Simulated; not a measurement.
# CdF2, a composed functional: a self-consistent calculation at fixed positions

Program: an electronic-structure code (development build), plane waves with its own PAW datasets. The cell matches entry 9009006 of the Crystallography Open Database, at 0.987 times its volume per atom.

## Input

Lengths are in Å, energies in eV and positions fractional. Keys for the starting density, mixing and convergence are left out.

```yaml
crystal:
  lattice:
    - [0.0, 2.682101, 2.682101]
    - [2.682101, 0.0, 2.682101]
    - [2.682101, 2.682101, 0.0]
  atoms:
    - { symbol: Cd, position: [0.0, 0.0, 0.0] }
    - { symbol: F, position: [0.25, 0.25, 0.25] }
    - { symbol: F, position: [0.75, 0.75, 0.75] }
kpoints:
  mp_grid: { grid: [4, 4, 4], shift: [0, 0, 0] }
magnetization:
  spin_polarized: false
scf:
  occupations: { method: cold, width: 0.0759 }
hamiltonian:
  pseudopotentials: { kind: paw }
  xc: { exchange: pbesol, correlation: pbesol, exx: { coeff: 0.09 } }
basis:
  ecutwfc: 420
```

## Result

The hybrid ran on the mesh above. Its free energy and density were then corrected to a 6×6×6 mesh, by adding the change that a PBEsol run showed between the two meshes.

- Free energy: -9795.7671 eV per cell, -3265.2557 eV per atom (its zero depends on the PAW datasets)
- Valence electrons: 34
- k-points at the start of the run: 8
- Spin: not polarised

Electrons near each atom are the smooth valence density's integral over a sphere (radii in Å: Cd 1.40, F 0.96). The spheres may overlap, only waves up to 11 Å⁻¹ are summed, and the values aren't ionic charges.

| Atom | Electrons |
|---|---|
| Cd 1 | 18.57 |
| F 2 | 6.70 |
| F 3 | 6.70 |

Long-wave Fourier components of the smooth valence density, as its integral over the cell times exp(-iG·r), in electrons:

| h k l | d, Å | Re | Im |
|---|---|---|---|
| 0 1 0 | 3.097 | 13.7 | 0.00 |
| 1 0 0 | 3.097 | 13.7 | 0.00 |
| 1 1 1 | 3.097 | 13.7 | 0.00 |
| 0 0 1 | 3.097 | 13.7 | 0.00 |
| 0 1 1 | 2.682 | 2.14 | 0.00 |
| 1 0 1 | 2.682 | 2.14 | 0.00 |
| 1 1 0 | 2.682 | 2.14 | 0.00 |
| 1 2 1 | 1.897 | 16.2 | 0.00 |
| 2 1 1 | 1.897 | 16.2 | 0.00 |
| 0 1 -1 | 1.897 | 16.2 | 0.00 |
| 1 0 -1 | 1.897 | 16.2 | 0.00 |
| 1 1 2 | 1.897 | 16.2 | 0.00 |
| 1 -1 0 | 1.897 | 16.2 | 0.00 |
| 0 2 1 | 1.617 | 6.84 | 0.00 |

This state isn't known to be the ground state.
